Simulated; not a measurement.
# Be4O7Te, r2SCAN: a self-consistent calculation at fixed positions

Program: an electronic-structure code (development build), plane waves with its own PAW datasets. The cell is a crystal's, with a point defect. It was generated, and needn't be a real material. It carries a charge of -2 e.

## Input

Lengths are in Å, energies in eV and positions fractional. Keys for the starting density, mixing and convergence are left out.

```yaml
crystal:
  lattice:
    - [0.12372, 3.821638, 3.797363]
    - [3.898506, 0.070301, 3.850783]
    - [3.83646, 3.813012, 0.132346]
  atoms:
    - { symbol: Be, position: [0.785917, 0.732775, 0.764102] }
    - { symbol: O, position: [0.752996, 0.314025, 0.210567] }
    - { symbol: O, position: [0.731966, 0.211866, 0.787853] }
    - { symbol: O, position: [0.221309, 0.787934, 0.73531] }
    - { symbol: O, position: [0.264883, 0.761728, 0.245279] }
    - { symbol: O, position: [0.798673, 0.716562, 0.249252] }
    - { symbol: O, position: [0.260018, 0.240197, 0.726532] }
    - { symbol: Be, position: [0.614307, 0.617102, 0.633969] }
    - { symbol: Be, position: [0.131894, 0.608325, 0.6139] }
    - { symbol: Be, position: [0.64264, 0.621865, 0.112053] }
    - { symbol: O, position: [0.626823, 0.121457, 0.620195] }
    - { symbol: Te, position: [0.978684, 0.016207, 0.988957] }
kpoints:
  mp_grid: { grid: [4, 4, 4], shift: [0.5, 0.0, 0.0] }
magnetization:
  spin_polarized: false
scf:
  occupations: { method: fermi_dirac }
  lower_state_search: "off"
hamiltonian:
  pseudopotentials: { kind: paw }
  xc: r2scan
total_charge: -2
basis:
  ecutwfc: 500
```

## Result

- Free energy: -11311.3280 eV per cell, -942.6107 eV per atom (its zero depends on the PAW datasets)
- Energy extrapolated to zero smearing: -11311.2819 eV per cell
- Valence electrons: 68
- k-points at the start of the run: 32
- Spin: not polarised

Electrons near each atom are the smooth valence density's integral over a sphere (radii in Å: Be 1.31, O 0.95, Te 1.40). The spheres may overlap, only waves up to 11 Å⁻¹ are summed, and the values aren't ionic charges.

| Atom | Electrons |
|---|---|
| Be 1 | 3.58 |
| O 2 | 5.99 |
| O 3 | 6.07 |
| O 4 | 5.98 |
| O 5 | 5.92 |
| O 6 | 5.98 |
| O 7 | 5.95 |
| Be 8 | 3.44 |
| Be 9 | 4.30 |
| Be 10 | 5.48 |
| O 11 | 5.74 |
| Te 12 | 16.15 |

Long-wave Fourier components of the smooth valence density, as the integral over the cell of the density times exp(-iG·r), in electrons:

| h k l | d, Å | Re | Im |
|---|---|---|---|
| 1 1 1 | 4.492 | 6.28 | -4.94 |
| 0 1 0 | 4.383 | 12.8 | -0.89 |
| 1 0 0 | 4.301 | 8.92 | 7.23 |
| 0 0 1 | 4.287 | 8.88 | 6.35 |
| 0 1 1 | 3.802 | 19.2 | 6.92 |
| 1 0 1 | 3.781 | 18.9 | 1.07 |
| 1 1 0 | 3.754 | 18.7 | 3.32 |
| 1 2 1 | 2.739 | -2.48 | 2.40 |
| 1 1 2 | 2.702 | 3.84 | 2.73 |
| 2 1 1 | 2.692 | 4.34 | 3.11 |
| 1 -1 0 | 2.660 | -3.36 | -3.45 |
| 0 1 -1 | 2.637 | -3.67 | -6.96 |
| 1 0 -1 | 2.608 | 4.10 | 4.12 |
| 1 2 2 | 2.335 | 10.6 | -1.43 |

This state isn't known to be the ground state.
